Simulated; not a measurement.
# CsGe, HSE06: a self-consistent calculation at fixed positions

Program: an electronic-structure code (development build), plane waves with its own PAW datasets. The cell is a known structure type with other elements put in, at an estimated volume. It was generated, and needn't be a real material.

## Input

Lengths are in Å, energies in eV and positions fractional. Keys for the starting density, mixing and convergence are left out.

```yaml
crystal:
  lattice:
    - [0.0, 3.134376, 3.134376]
    - [3.134376, 0.0, 3.134376]
    - [3.134376, 3.134376, 0.0]
  atoms:
    - { symbol: Cs, position: [0.0, 0.0, 0.0] }
    - { symbol: Ge, position: [0.5, 0.5, 0.5] }
kpoints:
  mp_grid: { grid: [3, 3, 3], shift: [0, 0, 0] }
magnetization:
  spin_polarized: false
scf:
  occupations: { method: fermi_dirac }
hamiltonian:
  pseudopotentials: { kind: paw }
  xc: hse06
basis:
  ecutwfc: 420
```

## Result

The hybrid ran on the mesh above. Its free energy and density were then corrected to a 5×5×5 mesh, by adding the change that a PBE run showed between the two meshes.

- Free energy: -9968.3279 eV per cell, -4984.1640 eV per atom (its zero depends on the PAW datasets)
- Valence electrons: 23
- k-points at the start of the run: 4
- Spin: not polarised

Electrons near each atom are the smooth valence density's integral over a sphere (radii in Å: Cs 1.40, Ge 1.40). The spheres may overlap, only waves up to 11 Å⁻¹ are summed, and the values aren't ionic charges.

| Atom | Electrons |
|---|---|
| Cs 1 | 6.85 |
| Ge 2 | 12.75 |

Long-wave Fourier components of the smooth valence density, as its integral over the cell times exp(-iG·r), in electrons:

| h k l | d, Å | Re | Im |
|---|---|---|---|
| 0 0 1 | 3.619 | -6.56 | 0.00 |
| 0 1 0 | 3.619 | -6.56 | 0.00 |
| 1 0 0 | 3.619 | -6.56 | 0.00 |
| 1 1 1 | 3.619 | -6.56 | 0.00 |
| 0 1 1 | 3.134 | 13.1 | 0.00 |
| 1 0 1 | 3.134 | 13.1 | 0.00 |
| 1 1 0 | 3.134 | 13.1 | 0.00 |
| 1 2 1 | 2.216 | 8.99 | 0.00 |
| 2 1 1 | 2.216 | 8.99 | 0.00 |
| 0 1 -1 | 2.216 | 8.99 | 0.00 |
| 1 0 -1 | 2.216 | 8.99 | 0.00 |
| 1 1 2 | 2.216 | 8.99 | 0.00 |
| 1 -1 0 | 2.216 | 8.99 | 0.00 |
| 0 1 2 | 1.890 | -6.60 | 0.00 |

This state isn't known to be the ground state.
